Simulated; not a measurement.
# Tl7Hg7, a composed functional: a self-consistent calculation at fixed positions

Program: an electronic-structure code (development build), plane waves with its own PAW datasets. The cell is a slab in vacuum. It was generated, and needn't be a real material.

## Input

Lengths are in Å, energies in eV and positions fractional. Keys for the starting density, mixing and convergence are left out.

```yaml
crystal:
  lattice:
    - [3.610398, 0.0, 0.0]
    - [0.052927, 3.580684, 0.0]
    - [0.0, 0.0, 39.9905837]
  atoms:
    - { symbol: Tl, position: [0.56309, 0.481256, 0.21255004] }
    - { symbol: Tl, position: [0.523136, 0.492511, 0.29912429] }
    - { symbol: Tl, position: [0.564893, 0.48661, 0.3882904] }
    - { symbol: Tl, position: [0.448762, 0.526587, 0.4708195] }
    - { symbol: Tl, position: [0.505575, 0.562608, 0.56338825] }
    - { symbol: Tl, position: [0.539654, 0.543118, 0.65083256] }
    - { symbol: Tl, position: [0.513594, 0.554525, 0.74269603] }
    - { symbol: Hg, position: [0.022185, 0.999311, 0.25481149] }
    - { symbol: Hg, position: [0.937436, 0.060961, 0.34244236] }
    - { symbol: Hg, position: [0.96366, 0.017104, 0.42829215] }
    - { symbol: Hg, position: [0.960941, 0.032334, 0.51606164] }
    - { symbol: Hg, position: [0.065115, 0.069163, 0.60707946] }
    - { symbol: Hg, position: [0.959342, 0.055522, 0.70275357] }
    - { symbol: Hg, position: [0.9383, 0.100854, 0.78744996] }
kpoints:
  mp_grid: { grid: [5, 5, 1], shift: [0.0, 0.0, 0.0] }
magnetization:
  spin_polarized: false
scf:
  occupations: { method: gaussian, width: 0.0157 }
  lower_state_search: "off"
hamiltonian:
  pseudopotentials: { kind: paw }
  xc: { exchange: b88, correlation: pbe }
efield:
  axis: 3
  dipole_correction: true
basis:
  ecutwfc: 420
```

## Result

- Free energy: -177393.6120 eV per cell, -12670.9723 eV per atom (its zero depends on the PAW datasets)
- Energy extrapolated to zero smearing: -177393.6109 eV per cell
- Valence electrons: 231
- k-points at the start of the run: 13
- Spin: not polarised

Electrons near each atom are the smooth valence density's integral over a sphere (radii in Å: Tl 1.40, Hg 1.40). The spheres may overlap, only waves up to 11 Å⁻¹ are summed, and the values aren't ionic charges.

| Atom | Electrons |
|---|---|
| Tl 1 | 11.27 |
| Tl 2 | 11.37 |
| Tl 3 | 11.43 |
| Tl 4 | 11.35 |
| Tl 5 | 11.32 |
| Tl 6 | 11.30 |
| Tl 7 | 11.36 |
| Hg 8 | 18.65 |
| Hg 9 | 18.68 |
| Hg 10 | 18.71 |
| Hg 11 | 18.61 |
| Hg 12 | 18.65 |
| Hg 13 | 18.64 |
| Hg 14 | 18.56 |

Long-wave Fourier components of the smooth valence density, as its integral over the cell times exp(-iG·r), in electrons:

| h k l | d, Å | Re | Im |
|---|---|---|---|
| 0 0 1 | 39.991 | -110 | 0.43 |
| 0 0 2 | 19.995 | -41.2 | 5.87 |
| 0 0 3 | 13.330 | 15.7 | -3.98 |
| 0 0 4 | 9.998 | 30.9 | -3.30 |
| 0 0 5 | 7.998 | 9.77 | -0.64 |
| 0 0 6 | 6.665 | -21.2 | 4.25 |
| 0 0 7 | 5.713 | -11.7 | 1.13 |
| 0 0 8 | 4.999 | 4.93 | 3.36 |
| 0 0 9 | 4.443 | 7.09 | -8.07 |
| 0 0 10 | 3.999 | 13.0 | -16.5 |
| 0 0 11 | 3.635 | -12.1 | 41.3 |
| 1 0 0 | 3.610 | 39.9 | 21.5 |
| 1 0 1 | 3.595 | -16.6 | 2.29 |
| 1 0 -1 | 3.595 | -20.3 | -13.6 |

This state isn't known to be the ground state.
